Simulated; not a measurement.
# Li3Ge2Zr, PBEsol: a self-consistent calculation at fixed positions

Program: an electronic-structure code (development build), plane waves with its own PAW datasets. The cell is a crystal's, with a point defect. It was generated, and needn't be a real material.

## Input

Lengths are in Å, energies in eV and positions fractional. Keys for the starting density, mixing and convergence are left out.

```yaml
crystal:
  lattice:
    - [4.888495, -0.061482, -0.029881]
    - [-2.497492, 4.144034, 0.03445]
    - [-2.500355, 1.430758, 6.356899]
  atoms:
    - { symbol: Li, position: [0.174267, 0.793702, 0.622765] }
    - { symbol: Li, position: [0.901423, 0.076218, 0.753577] }
    - { symbol: Li, position: [0.086818, 0.943609, 0.267859] }
    - { symbol: Ge, position: [0.597741, 0.35298, 0.924711] }
    - { symbol: Ge, position: [0.276574, 0.640712, 0.119946] }
    - { symbol: Zr, position: [0.390459, 0.457818, 0.495622] }
kpoints:
  mp_grid: { grid: [5, 5, 3], shift: [0.5, 0.5, 0.5] }
magnetization:
  spin_polarized: false
scf:
  occupations: { method: methfessel_paxton, width: 0.0188 }
  lower_state_search: "off"
hamiltonian:
  pseudopotentials: { kind: paw }
  xc: pbesol
basis:
  ecutwfc: 420
```

## Result

- Free energy: -13242.0722 eV per cell, -2207.0120 eV per atom (its zero depends on the PAW datasets)
- Energy extrapolated to zero smearing: -13242.0721 eV per cell
- Valence electrons: 49
- k-points at the start of the run: 38
- Spin: not polarised

Electrons near each atom are the smooth valence density's integral over a sphere (radii in Å: Li 1.40, Ge 1.40, Zr 1.40). The spheres may overlap, only waves up to 11 Å⁻¹ are summed, and the values aren't ionic charges.

| Atom | Electrons |
|---|---|
| Li 1 | 2.78 |
| Li 2 | 2.59 |
| Li 3 | 2.68 |
| Ge 4 | 12.66 |
| Ge 5 | 12.89 |
| Zr 6 | 10.09 |

Long-wave Fourier components of the smooth valence density, as its integral over the cell times exp(-iG·r), in electrons:

| h k l | d, Å | Re | Im |
|---|---|---|---|
| 0 0 1 | 6.335 | 8.38 | -1.42 |
| 1 -1 -1 | 4.160 | -19.8 | -9.41 |
| 1 0 0 | 4.054 | -12.5 | -11.4 |
| 0 1 0 | 4.012 | -16.8 | -0.46 |
| 1 -1 0 | 3.857 | 0.69 | -0.81 |
| 1 0 -1 | 3.815 | 7.02 | 6.01 |
| 0 1 1 | 3.787 | 5.57 | 1.04 |
| 1 -1 -2 | 3.191 | -11.0 | -11.9 |
| 0 0 2 | 3.167 | 8.68 | -2.86 |
| 1 0 1 | 3.119 | -14.7 | 1.29 |
| 0 1 -1 | 3.095 | -13.5 | -3.25 |
| 1 0 -2 | 2.812 | 3.11 | 4.20 |
| 1 -1 1 | 2.812 | -1.23 | -1.24 |
| 0 1 2 | 2.804 | 2.92 | -3.95 |

This state isn't known to be the ground state.
